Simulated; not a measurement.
# Re2Ca2Cd2, PBE: a self-consistent calculation at fixed positions

Program: an electronic-structure code (development build), plane waves with its own PAW datasets. The cell is a known structure type with other elements put in, then strained and with its atoms displaced. It was generated, and needn't be a real material.

## Input

Lengths are in Å, energies in eV and positions fractional. Keys for the starting density, mixing and convergence are left out.

```yaml
crystal:
  lattice:
    - [4.517486, 0.002199, -0.007556]
    - [-2.256839, 3.898116, -0.017229]
    - [-0.01134, -0.036402, 6.6847]
  atoms:
    - { symbol: Re, position: [0.322807, 0.666131, 0.262527] }
    - { symbol: Re, position: [0.659762, 0.331494, 0.746653] }
    - { symbol: Ca, position: [0.009022, 0.025501, 0.997347] }
    - { symbol: Ca, position: [0.976702, 0.969924, 0.500793] }
    - { symbol: Cd, position: [0.335641, 0.666919, 0.746254] }
    - { symbol: Cd, position: [0.675403, 0.327991, 0.241213] }
kpoints:
  mp_grid: { grid: [5, 5, 3], shift: [0.0, 0.0, 0.0] }
magnetization:
  spin_polarized: false
scf:
  occupations: { method: fermi_dirac }
  lower_state_search: "off"
hamiltonian:
  pseudopotentials: { kind: paw }
  xc: pbe
basis:
  ecutwfc: 420
```

## Result

- Free energy: -41872.0242 eV per cell, -6978.6707 eV per atom (its zero depends on the PAW datasets)
- Energy extrapolated to zero smearing: -41871.8629 eV per cell
- Valence electrons: 90
- k-points at the start of the run: 38
- Spin: not polarised

Electrons near each atom are the smooth valence density's integral over a sphere (radii in Å: Re 1.40, Ca 1.40, Cd 1.40). The spheres may overlap, only waves up to 11 Å⁻¹ are summed, and the values aren't ionic charges.

| Atom | Electrons |
|---|---|
| Re 1 | 13.59 |
| Re 2 | 13.59 |
| Ca 3 | 8.70 |
| Ca 4 | 8.74 |
| Cd 5 | 19.17 |
| Cd 6 | 19.16 |

Long-wave Fourier components of the smooth valence density, as its integral over the cell times exp(-iG·r), in electrons:

| h k l | d, Å | Re | Im |
|---|---|---|---|
| 0 0 1 | 6.684 | -0.74 | 0.25 |
| 1 0 0 | 3.910 | -11.6 | 0.57 |
| 1 -1 0 | 3.907 | -13.6 | 0.74 |
| 0 1 0 | 3.899 | -11.9 | -0.12 |
| 1 0 -1 | 3.388 | -8.95 | 1.90 |
| 0 1 -1 | 3.384 | 9.53 | -3.46 |
| 1 -1 1 | 3.377 | -8.46 | 1.64 |
| 1 -1 -1 | 3.370 | 8.80 | -2.58 |
| 1 0 1 | 3.363 | 9.53 | -1.43 |
| 0 1 1 | 3.352 | -8.97 | -3.79 |
| 0 0 2 | 3.342 | -34.6 | -1.07 |
| 1 0 -2 | 2.551 | 25.7 | -0.27 |
| 0 1 -2 | 2.551 | 29.5 | -0.24 |
| 1 -1 2 | 2.543 | 27.3 | 0.67 |

This state isn't known to be the ground state.
